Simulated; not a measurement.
# ReI2N2H4, r2SCAN: a self-consistent calculation at fixed positions

Program: an electronic-structure code (development build), plane waves with its own PAW datasets. The cell is a known structure type with other elements put in, at an estimated volume. It was generated, and needn't be a real material.

## Input

Lengths are in Å, energies in eV and positions fractional. Keys for the starting density, mixing and convergence are left out.

```yaml
crystal:
  lattice:
    - [0.0, 3.800903, 0.0]
    - [6.255276, -1.900451, 0.0]
    - [1.597191, 0.0, -5.677264]
  atoms:
    - { symbol: Re, position: [0.0, 0.0, 0.0] }
    - { symbol: I, position: [0.8812, 0.7624, 0.7537] }
    - { symbol: I, position: [0.1188, 0.2376, 0.2463] }
    - { symbol: "N", position: [0.6067, 0.2134, 0.7706] }
    - { symbol: "N", position: [0.3933, 0.7866, 0.2294] }
    - { symbol: H, position: [0.61, 0.22, 0.566] }
    - { symbol: H, position: [0.39, 0.78, 0.434] }
    - { symbol: H, position: [0.701, 0.402, 0.7762] }
    - { symbol: H, position: [0.299, 0.598, 0.2238] }
kpoints:
  mp_grid: { grid: [5, 3, 3], shift: [0.5, 0.0, 0.0] }
magnetization:
  spin_polarized: false
scf:
  occupations: { method: fermi_dirac }
  lower_state_search: "off"
hamiltonian:
  pseudopotentials: { kind: paw }
  xc: r2scan
basis:
  ecutwfc: 500
```

## Result

- Free energy: -26765.7851 eV per cell, -2973.9761 eV per atom (its zero depends on the PAW datasets)
- Energy extrapolated to zero smearing: -26765.7001 eV per cell
- Valence electrons: 63
- k-points at the start of the run: 23
- Spin: not polarised

Electrons near each atom are the smooth valence density's integral over a sphere (radii in Å: Re 1.40, I 1.40, N 1.02, H 0.66). The spheres may overlap, only waves up to 11 Å⁻¹ are summed, and the values aren't ionic charges.

| Atom | Electrons |
|---|---|
| Re 1 | 13.60 |
| I 2 | 15.32 |
| I 3 | 15.32 |
| N 4 | 4.84 |
| N 5 | 4.84 |
| H 6 | 0.71 |
| H 7 | 0.71 |
| H 8 | 0.73 |
| H 9 | 0.73 |

Long-wave Fourier components of the smooth valence density, as its integral over the cell times exp(-iG·r), in electrons:

| h k l | d, Å | Re | Im |
|---|---|---|---|
| 0 1 0 | 6.021 | 16.0 | 0.00 |
| 0 0 1 | 5.677 | 13.0 | 0.00 |
| 0 1 1 | 4.836 | -5.64 | 0.00 |
| 0 1 -1 | 3.665 | 24.1 | 0.00 |
| 1 0 0 | 3.625 | 19.4 | 0.00 |
| 1 -1 0 | 3.625 | 19.4 | 0.00 |
| 1 0 1 | 3.175 | -11.0 | 0.00 |
| 1 -1 -1 | 3.175 | -11.0 | 0.00 |
| 0 2 1 | 3.020 | 6.83 | 0.00 |
| 0 2 0 | 3.011 | -18.7 | 0.00 |
| 1 0 -1 | 2.948 | 27.3 | 0.00 |
| 1 -1 1 | 2.948 | 27.3 | 0.00 |
| 0 1 2 | 2.887 | 5.82 | 0.00 |
| 0 0 2 | 2.839 | -18.2 | 0.00 |

This state isn't known to be the ground state.
